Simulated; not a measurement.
# Li2TiSe2, a composed functional: a self-consistent calculation at fixed positions

Program: an electronic-structure code (development build), plane waves with its own PAW datasets. The cell is a known structure type with other elements put in, at an estimated volume. It was generated, and needn't be a real material.

## Input

Lengths are in Å, energies in eV and positions fractional. Keys for the starting density, mixing and convergence are left out.

```yaml
crystal:
  lattice:
    - [0.0, 3.43505641, 0.0]
    - [4.38894395, 0.0, 0.0]
    - [2.19447147, 1.71752771, -5.6310178]
  atoms:
    - { symbol: Li, position: [0.2869, 0.7869, 0.4262] }
    - { symbol: Li, position: [0.7131, 0.2131, 0.5738] }
    - { symbol: Ti, position: [0.0, 0.5, 0.0], spin: 1.0 }
    - { symbol: Se, position: [0.3577, 0.3577, 0.2846] }
    - { symbol: Se, position: [0.6423, 0.6423, 0.7154] }
kpoints:
  mp_grid: { grid: [6, 5, 3], shift: [0, 0, 0] }
magnetization:
  spin_polarized: true
scf:
  occupations: { method: fermi_dirac }
hamiltonian:
  pseudopotentials: { kind: paw }
  xc:
    exchange: pbe
    correlation: pbe
    exx: [{ coeff: 0.217, omega: 0.627 }, { coeff: 0.094 }]
basis:
  ecutwfc: 420
```

## Result

- Free energy: -13852.7673 eV per cell, -2770.5535 eV per atom (its zero depends on the PAW datasets)
- Energy extrapolated to zero smearing: -13852.7579 eV per cell
- Valence electrons: 50
- k-points at the start of the run: 46
- Spin: collinear
- Total spin moment of the cell: about -0.3 μB

Electrons near each atom are the smooth valence density's integral over a sphere (radii in Å: Li 1.40, Ti 1.40, Se 1.40). The spheres may overlap, only waves up to 11 Å⁻¹ are summed, and the values aren't ionic charges. The spin moments are the program's own, from other spheres that don't overlap.

| Atom | Electrons | Spin moment, μB |
|---|---|---|
| Li 1 | 3.28 | 0.00 |
| Li 2 | 3.28 | 0.00 |
| Ti 3 | 11.26 | -0.28 |
| Se 4 | 15.50 | 0.00 |
| Se 5 | 15.50 | 0.00 |

Long-wave Fourier components of the smooth valence density, as its integral over the cell times exp(-iG·r), in electrons:

| h k l | d, Å | Re | Im |
|---|---|---|---|
| 0 0 1 | 5.631 | -0.44 | 0.00 |
| 0 1 1 | 4.089 | -24.0 | 0.00 |
| 0 1 0 | 4.089 | -24.0 | 0.00 |
| 1 0 1 | 3.286 | -7.56 | 0.00 |
| 1 0 0 | 3.286 | -7.56 | 0.00 |
| 0 1 2 | 2.853 | 9.78 | 0.00 |
| 0 1 -1 | 2.853 | 9.73 | 0.00 |
| 0 0 2 | 2.816 | -9.95 | 0.00 |
| 1 -1 0 | 2.705 | 10.1 | 0.00 |
| 1 1 1 | 2.705 | 10.1 | 0.00 |
| 1 0 2 | 2.534 | 25.8 | 0.00 |
| 1 0 -1 | 2.534 | 25.8 | 0.00 |
| 1 1 0 | 2.438 | -7.17 | 0.00 |
| 1 -1 1 | 2.438 | -7.17 | 0.00 |

A later search on this cell and these settings reached a state 13 meV per atom lower, so the state above isn't the ground state.
